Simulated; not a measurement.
# CrS2Li, PBE: a self-consistent calculation at fixed positions

Program: an electronic-structure code (development build), plane waves with its own PAW datasets. The cell matches entry 4344371 of the Crystallography Open Database, at 1.041 times its volume per atom.

## Input

Lengths are in Å, energies in eV and positions fractional. Keys for the starting density, mixing and convergence are left out.

```yaml
crystal:
  lattice:
    - [1.751052, 3.032908, 0.0]
    - [-1.751052, 3.032908, 0.0]
    - [0.0, 0.0, 6.100309]
  atoms:
    - { symbol: Cr, position: [0.0, 0.0, 0.0] }
    - { symbol: S, position: [0.3333, 0.3334, 0.2247] }
    - { symbol: S, position: [0.6667, 0.6666, 0.7753] }
    - { symbol: Li, position: [0.0, 0.0, 0.5] }
kpoints:
  mp_grid: { grid: [6, 6, 3], shift: [0.0, 0.0, 0.0] }
magnetization:
  spin_polarized: false
scf:
  occupations: { method: fermi_dirac }
  lower_state_search: "off"
hamiltonian:
  pseudopotentials: { kind: paw }
  xc: pbe
basis:
  ecutwfc: 420
```

## Result

- Free energy: -5389.5012 eV per cell, -1347.3753 eV per atom (its zero depends on the PAW datasets)
- Energy extrapolated to zero smearing: -5389.4039 eV per cell
- Valence electrons: 29
- k-points at the start of the run: 34
- Spin: not polarised

Electrons near each atom are the smooth valence density's integral over a sphere (radii in Å: Cr 1.40, S 1.32, Li 1.40). The spheres may overlap, only waves up to 11 Å⁻¹ are summed, and the values aren't ionic charges.

| Atom | Electrons |
|---|---|
| Cr 1 | 13.35 |
| S 2 | 5.38 |
| S 3 | 5.38 |
| Li 4 | 2.70 |

Long-wave Fourier components of the smooth valence density, as its integral over the cell times exp(-iG·r), in electrons:

| h k l | d, Å | Re | Im |
|---|---|---|---|
| 0 0 1 | 6.100 | 11.5 | 0.00 |
| 0 0 2 | 3.050 | 6.07 | 0.00 |
| 0 1 0 | 3.033 | 8.58 | 0.00 |
| 1 0 0 | 3.033 | 8.59 | 0.00 |
| 1 1 0 | 3.033 | 8.59 | 0.00 |
| 0 1 1 | 2.716 | 2.91 | 0.00 |
| 0 1 -1 | 2.716 | 10.3 | 0.00 |
| 1 0 1 | 2.716 | 2.91 | 0.00 |
| 1 0 -1 | 2.716 | 10.3 | 0.00 |
| 1 1 1 | 2.716 | 10.3 | 0.00 |
| 1 1 -1 | 2.716 | 2.91 | 0.00 |
| 0 1 2 | 2.151 | 9.06 | 0.00 |
| 0 1 -2 | 2.151 | 10.2 | 0.00 |
| 1 0 2 | 2.151 | 9.06 | 0.00 |

This state isn't known to be the ground state.
